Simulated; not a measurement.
# Hg2Pt4O8, a composed functional: a self-consistent calculation at fixed positions

Program: an electronic-structure code (development build), plane waves with its own PAW datasets. The cell is a known structure type with other elements put in, then strained and with its atoms displaced. It was generated, and needn't be a real material.

## Input

Lengths are in Å, energies in eV and positions fractional. Keys for the starting density, mixing and convergence are left out.

```yaml
crystal:
  lattice:
    - [5.980745, 0.039787, 0.06434]
    - [-2.734016, 5.945339, -0.036557]
    - [-1.707183, -1.613486, 4.78798]
  atoms:
    - { symbol: Hg, position: [0.729607, 0.846955, 0.118152] }
    - { symbol: Hg, position: [0.240127, 0.155931, 0.838288] }
    - { symbol: Pt, position: [0.013536, 0.483113, 0.498971] }
    - { symbol: Pt, position: [0.50944, 0.029219, 0.537395] }
    - { symbol: Pt, position: [0.01061, 0.521367, 0.043115] }
    - { symbol: Pt, position: [0.472115, 0.491583, 0.515393] }
    - { symbol: O, position: [0.575272, 0.265447, 0.351286] }
    - { symbol: O, position: [0.382106, 0.683921, 0.634195] }
    - { symbol: O, position: [0.307232, 0.495623, 0.073199] }
    - { symbol: O, position: [0.668007, 0.49277, 0.87065] }
    - { symbol: O, position: [0.168991, 0.887871, 0.17367] }
    - { symbol: O, position: [0.81995, 0.126116, 0.843101] }
    - { symbol: O, position: [0.102759, 0.248368, 0.458224] }
    - { symbol: O, position: [0.873022, 0.723, 0.515231] }
kpoints:
  mp_grid: { grid: [4, 3, 4], shift: [0.0, 0.5, 0.0] }
magnetization:
  spin_polarized: false
scf:
  occupations: { method: methfessel_paxton, width: 0.1112 }
  lower_state_search: "off"
hamiltonian:
  pseudopotentials: { kind: paw }
  xc: { exchange: r2scan, correlation: pbe }
basis:
  ecutwfc: 500
```

## Result

- Free energy: -82321.1282 eV per cell, -5880.0806 eV per atom (its zero depends on the PAW datasets)
- Energy extrapolated to zero smearing: -82321.1273 eV per cell
- Valence electrons: 160
- k-points at the start of the run: 26
- Spin: not polarised

Electrons near each atom are the smooth valence density's integral over a sphere (radii in Å: Hg 1.40, Pt 1.40, O 0.95). The spheres may overlap, only waves up to 11 Å⁻¹ are summed, and the values aren't ionic charges.

| Atom | Electrons |
|---|---|
| Hg 1 | 18.40 |
| Hg 2 | 18.49 |
| Pt 3 | 17.76 |
| Pt 4 | 17.46 |
| Pt 5 | 17.63 |
| Pt 6 | 18.14 |
| O 7 | 5.75 |
| O 8 | 6.10 |
| O 9 | 5.78 |
| O 10 | 5.86 |
| O 11 | 5.60 |
| O 12 | 5.71 |
| O 13 | 5.83 |
| O 14 | 5.57 |

Long-wave Fourier components of the smooth valence density, as its integral over the cell times exp(-iG·r), in electrons:

| h k l | d, Å | Re | Im |
|---|---|---|---|
| 0 1 0 | 5.655 | -17.6 | -4.59 |
| 1 -1 0 | 5.186 | 1.78 | 4.39 |
| 1 0 0 | 4.963 | -1.14 | -4.70 |
| 0 0 1 | 4.804 | -11.5 | 3.61 |
| 1 0 -1 | 4.506 | 8.62 | 12.2 |
| 0 1 -1 | 4.418 | -7.38 | 4.26 |
| 1 -1 -1 | 3.801 | 8.58 | -3.83 |
| 1 -1 1 | 3.300 | 15.5 | 6.09 |
| 1 1 -1 | 3.300 | -20.2 | -4.36 |
| 1 -2 0 | 3.222 | 14.4 | -4.40 |
| 0 1 1 | 3.195 | 23.1 | 9.54 |
| 1 1 0 | 3.063 | -30.6 | 6.47 |
| 1 0 1 | 2.904 | 26.3 | -2.19 |
| 2 -1 -1 | 2.867 | -35.6 | -7.53 |

This state isn't known to be the ground state.
